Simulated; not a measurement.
# Rh2Sn4, a composed functional: a self-consistent calculation at fixed positions

Program: an electronic-structure code (development build), plane waves with its own PAW datasets. The cell matches entry 1539290 of the Crystallography Open Database, at 1.045 times its volume per atom.

## Input

Lengths are in Å, energies in eV and positions fractional. Keys for the starting density, mixing and convergence are left out.

```yaml
crystal:
  lattice:
    - [-3.246541, 3.246541, 2.863431]
    - [3.246541, -3.246541, 2.863431]
    - [3.246541, 3.246541, -2.863431]
  atoms:
    - { symbol: Rh, position: [0.25, 0.25, 0.0] }
    - { symbol: Rh, position: [0.75, 0.75, 0.0] }
    - { symbol: Sn, position: [0.66, 0.16, 0.82] }
    - { symbol: Sn, position: [0.16, 0.34, 0.5] }
    - { symbol: Sn, position: [0.34, 0.84, 0.18] }
    - { symbol: Sn, position: [0.84, 0.66, 0.5] }
kpoints:
  mp_grid: { grid: [3, 3, 2], shift: [0, 0, 0] }
magnetization:
  spin_polarized: false
scf:
  occupations: { method: gaussian, width: 0.0941 }
hamiltonian:
  pseudopotentials: { kind: paw }
  xc:
    exchange: pbe
    correlation: pbe
    exx: { coeff: 0.364, omega: 0.175 }
basis:
  ecutwfc: 420
```

## Result

The hybrid ran on the mesh above. Its free energy and density were then corrected to a 4×4×4 mesh, by adding the change that a PBE run showed between the two meshes.

- Free energy: -36935.5102 eV per cell, -6155.9184 eV per atom (its zero depends on the PAW datasets)
- Valence electrons: 90
- k-points at the start of the run: 8
- Spin: not polarised

Electrons near each atom are the smooth valence density's integral over a sphere (radii in Å: Rh 1.40, Sn 1.40). The spheres may overlap, only waves up to 11 Å⁻¹ are summed, and the values aren't ionic charges.

| Atom | Electrons |
|---|---|
| Rh 1 | 16.39 |
| Rh 2 | 16.39 |
| Sn 3 | 12.21 |
| Sn 4 | 12.21 |
| Sn 5 | 12.21 |
| Sn 6 | 12.21 |

Long-wave Fourier components of the smooth valence density, as its integral over the cell times exp(-iG·r), in electrons:

| h k l | d, Å | Re | Im |
|---|---|---|---|
| 0 0 1 | 4.591 | 15.4 | 0.00 |
| 1 -1 0 | 4.591 | 15.4 | 0.00 |
| 1 -1 1 | 3.247 | 8.27 | 0.00 |
| 1 -1 -1 | 3.247 | 8.27 | 0.00 |
| 1 1 -1 | 2.863 | 10.5 | 0.00 |
| 0 1 -2 | 2.590 | -21.6 | 0.00 |
| 1 0 1 | 2.590 | -21.6 | 0.00 |
| 0 1 1 | 2.590 | 21.6 | 0.00 |
| 1 0 -2 | 2.590 | 21.6 | 0.00 |
| 1 -2 0 | 2.590 | -21.6 | 0.00 |
| 1 -2 1 | 2.590 | 21.6 | 0.00 |
| 2 -1 0 | 2.590 | 21.6 | 0.00 |
| 2 -1 -1 | 2.590 | -21.6 | 0.00 |
| 0 2 -1 | 2.430 | -25.1 | 0.00 |

This state isn't known to be the ground state.
